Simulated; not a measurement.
# Ni2PrSi2, PBE: a self-consistent calculation at fixed positions

Program: an electronic-structure code (development build), plane waves with its own PAW datasets. The cell is a known structure type with other elements put in, then strained and with its atoms displaced. It was generated, and needn't be a real material.

## Input

Lengths are in Å, energies in eV and positions fractional. Keys for the starting density, mixing and convergence are left out.

```yaml
crystal:
  lattice:
    - [-0.004644, 4.025295, 0.009097]
    - [4.033381, -0.004644, -0.011035]
    - [2.027339, 1.999632, -4.74844]
  atoms:
    - { symbol: Ni, position: [0.731913, 0.252937, 0.4764] }
    - { symbol: Ni, position: [0.233519, 0.728586, 0.495852] }
    - { symbol: Pr, position: [0.916497, 0.927219, 0.052673] }
    - { symbol: Si, position: [0.376614, 0.408977, 0.229301] }
    - { symbol: Si, position: [0.596925, 0.59978, 0.73628] }
kpoints:
  mp_grid: { grid: [5, 5, 4], shift: [0.5, 0.5, 0.5] }
magnetization:
  spin_polarized: false
scf:
  occupations: { method: fermi_dirac }
  lower_state_search: "off"
hamiltonian:
  pseudopotentials: { kind: paw }
  xc: pbe
basis:
  ecutwfc: 420
```

## Result

- Free energy: -19888.4198 eV per cell, -3977.6840 eV per atom (its zero depends on the PAW datasets)
- Energy extrapolated to zero smearing: -19888.2260 eV per cell
- Valence electrons: 57
- k-points at the start of the run: 50
- Spin: not polarised

Electrons near each atom are the smooth valence density's integral over a sphere (radii in Å: Ni 1.38, Pr 1.40, Si 1.40). The spheres may overlap, only waves up to 11 Å⁻¹ are summed, and the values aren't ionic charges.

| Atom | Electrons |
|---|---|
| Ni 1 | 17.94 |
| Ni 2 | 17.94 |
| Pr 3 | 10.56 |
| Si 4 | 3.89 |
| Si 5 | 3.70 |

Long-wave Fourier components of the smooth valence density, as its integral over the cell times exp(-iG·r), in electrons:

| h k l | d, Å | Re | Im |
|---|---|---|---|
| 0 0 1 | 4.747 | -23.1 | -5.72 |
| 0 1 1 | 3.720 | 5.63 | 0.85 |
| 1 0 0 | 3.712 | 3.39 | 3.43 |
| 0 1 0 | 3.705 | 1.27 | 3.20 |
| 1 0 1 | 3.700 | 6.79 | 1.37 |
| 1 -1 0 | 2.852 | -19.5 | -0.78 |
| 1 1 1 | 2.846 | -19.9 | -3.31 |
| 0 1 2 | 2.497 | 5.91 | -0.40 |
| 1 0 -1 | 2.493 | 1.90 | 3.00 |
| 0 1 -1 | 2.483 | 6.73 | 2.65 |
| 1 0 2 | 2.482 | 1.70 | -1.20 |
| 1 -1 -1 | 2.453 | 27.8 | 0.62 |
| 1 1 2 | 2.442 | 26.2 | 9.25 |
| 1 1 0 | 2.440 | 26.3 | 7.18 |

This state isn't known to be the ground state.
